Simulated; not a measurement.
# MnSe, B3LYP: a self-consistent calculation at fixed positions

Program: an electronic-structure code (development build), plane waves with its own PAW datasets. The cell matches entry 1538785 of the Crystallography Open Database, at 0.976 times its volume per atom.

## Input

Lengths are in Å, energies in eV and positions fractional. Keys for the starting density, mixing and convergence are left out.

```yaml
crystal:
  lattice:
    - [0.0, 2.70759586, 2.70759586]
    - [2.70759586, 0.0, 2.70759586]
    - [2.70759586, 2.70759586, 0.0]
  atoms:
    - { symbol: Mn, position: [0.0, 0.0, 0.0], spin: 4.5 }
    - { symbol: Se, position: [0.5, 0.5, 0.5] }
kpoints:
  mp_grid: { grid: [4, 4, 4], shift: [0, 0, 0] }
magnetization:
  spin_polarized: true
scf:
  occupations: { method: methfessel_paxton, width: 0.0388 }
hamiltonian:
  pseudopotentials: { kind: paw }
  xc: b3lyp
basis:
  ecutwfc: 420
```

## Result

The hybrid ran on the mesh above. Its free energy and density were then corrected to a 6×6×6 mesh, by adding the change that a BLYP run showed between the two meshes.

- Free energy: -9385.4257 eV per cell, -4692.7129 eV per atom (its zero depends on the PAW datasets)
- Valence electrons: 31
- k-points at the start of the run: 8
- Spin: collinear
- Total spin moment of the cell: about 5.1 μB

Electrons near each atom are the smooth valence density's integral over a sphere (radii in Å: Mn 1.40, Se 1.40). The spheres may overlap, only waves up to 11 Å⁻¹ are summed, and the values aren't ionic charges. The spin moments are the program's own, from other spheres that don't overlap.

| Atom | Electrons | Spin moment, μB |
|---|---|---|
| Mn 1 | 13.89 | 4.52 |
| Se 2 | 15.27 | 0.17 |

Long-wave Fourier components of the smooth valence density, as its integral over the cell times exp(-iG·r), in electrons:

| h k l | d, Å | Re | Im |
|---|---|---|---|
| 0 0 1 | 3.127 | -0.72 | 0.00 |
| 0 1 0 | 3.127 | -0.72 | 0.00 |
| 1 0 0 | 3.127 | -0.72 | 0.00 |
| 1 1 1 | 3.127 | -0.72 | 0.00 |
| 0 1 1 | 2.708 | 19.9 | 0.00 |
| 1 0 1 | 2.708 | 19.9 | 0.00 |
| 1 1 0 | 2.708 | 19.9 | 0.00 |
| 0 1 -1 | 1.915 | 14.7 | 0.00 |
| 1 0 -1 | 1.915 | 14.7 | 0.00 |
| 1 1 2 | 1.915 | 14.7 | 0.00 |
| 1 2 1 | 1.915 | 14.7 | 0.00 |
| 1 -1 0 | 1.915 | 14.7 | 0.00 |
| 2 1 1 | 1.915 | 14.7 | 0.00 |
| 0 1 2 | 1.633 | -0.15 | 0.00 |

This state isn't known to be the ground state.
